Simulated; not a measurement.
# F2Cu2Fe2Se2, PBE +U: a self-consistent calculation at fixed positions

Program: an electronic-structure code (development build), plane waves with its own PAW datasets. The cell is a known structure type with other elements put in, then strained and with its atoms displaced. It was generated, and needn't be a real material.

## Input

Lengths are in Å, energies in eV and positions fractional. Keys for the starting density, mixing and convergence are left out.

```yaml
crystal:
  lattice:
    - [3.739821, -0.065595, 0.01066]
    - [-0.065595, 3.68797, 0.055181]
    - [0.023151, 0.11984, 8.09096]
  atoms:
    - { symbol: F, position: [0.763837, 0.158603, 0.011897] }
    - { symbol: F, position: [0.29474, 0.783587, 0.00251] }
    - { symbol: Cu, position: [0.708894, 0.256743, 0.476115], spin: 1.0 }
    - { symbol: Cu, position: [0.249996, 0.662323, 0.480714], spin: -1.0 }
    - { symbol: Fe, position: [0.185542, 0.2215, 0.138499], spin: 4.0 }
    - { symbol: Fe, position: [0.781755, 0.711511, 0.842116], spin: -4.0 }
    - { symbol: Se, position: [0.2613, 0.242723, 0.669464] }
    - { symbol: Se, position: [0.725141, 0.698006, 0.312582] }
kpoints:
  mp_grid: { grid: [5, 5, 3], shift: [0.0, 0.5, 0.0] }
magnetization:
  spin_polarized: true
scf:
  occupations: { method: fermi_dirac, width: 0.021 }
hamiltonian:
  pseudopotentials: { kind: paw }
  xc: pbe
  hubbard:
    projectors: all-electron-ortho-atomic
    sites:
      - { species: Cu, l: d, u_eff: 4.81 }
      - { species: Fe, l: d, u_eff: 4.42 }
basis:
  ecutwfc: 420
```

## Result

- Free energy: -34760.3186 eV per cell, -4345.0398 eV per atom (its zero depends on the PAW datasets)
- Energy extrapolated to zero smearing: -34760.3186 eV per cell
- Valence electrons: 116
- k-points at the start of the run: 38
- Spin: collinear
- Total spin moment of the cell: about 0.0 μB

Electrons near each atom are the smooth valence density's integral over a sphere (radii in Å: F 0.96, Cu 1.40, Fe 1.40, Se 1.40). The spheres may overlap, only waves up to 11 Å⁻¹ are summed, and the values aren't ionic charges. The spin moments are the program's own, from other spheres that don't overlap.

| Atom | Electrons | Spin moment, μB |
|---|---|---|
| F 1 | 6.76 | 0.03 |
| F 2 | 6.73 | 0.01 |
| Cu 3 | 19.32 | 0.00 |
| Cu 4 | 19.28 | 0.00 |
| Fe 5 | 15.16 | 3.25 |
| Fe 6 | 14.75 | -3.46 |
| Se 7 | 15.41 | -0.04 |
| Se 8 | 15.64 | 0.02 |

Long-wave Fourier components of the smooth valence density, as its integral over the cell times exp(-iG·r), in electrons:

| h k l | d, Å | Re | Im |
|---|---|---|---|
| 0 0 1 | 8.088 | -17.7 | -5.19 |
| 0 0 2 | 4.044 | 20.3 | 4.91 |
| 1 0 0 | 3.738 | -0.55 | 0.32 |
| 0 1 0 | 3.685 | -8.62 | -2.29 |
| 1 0 1 | 3.402 | 11.7 | 1.17 |
| 0 1 1 | 3.392 | 14.8 | 3.93 |
| 1 0 -1 | 3.385 | 4.79 | 1.39 |
| 0 1 -1 | 3.316 | 13.1 | 2.42 |
| 0 1 2 | 2.765 | -35.8 | -14.2 |
| 1 0 2 | 2.754 | -39.7 | -8.68 |
| 1 0 -2 | 2.736 | 30.5 | -1.01 |
| 0 0 3 | 2.696 | -15.3 | -12.7 |
| 0 1 -2 | 2.684 | 32.9 | 4.42 |
| 1 -1 0 | 2.672 | 5.73 | 1.60 |

This state isn't known to be the ground state.
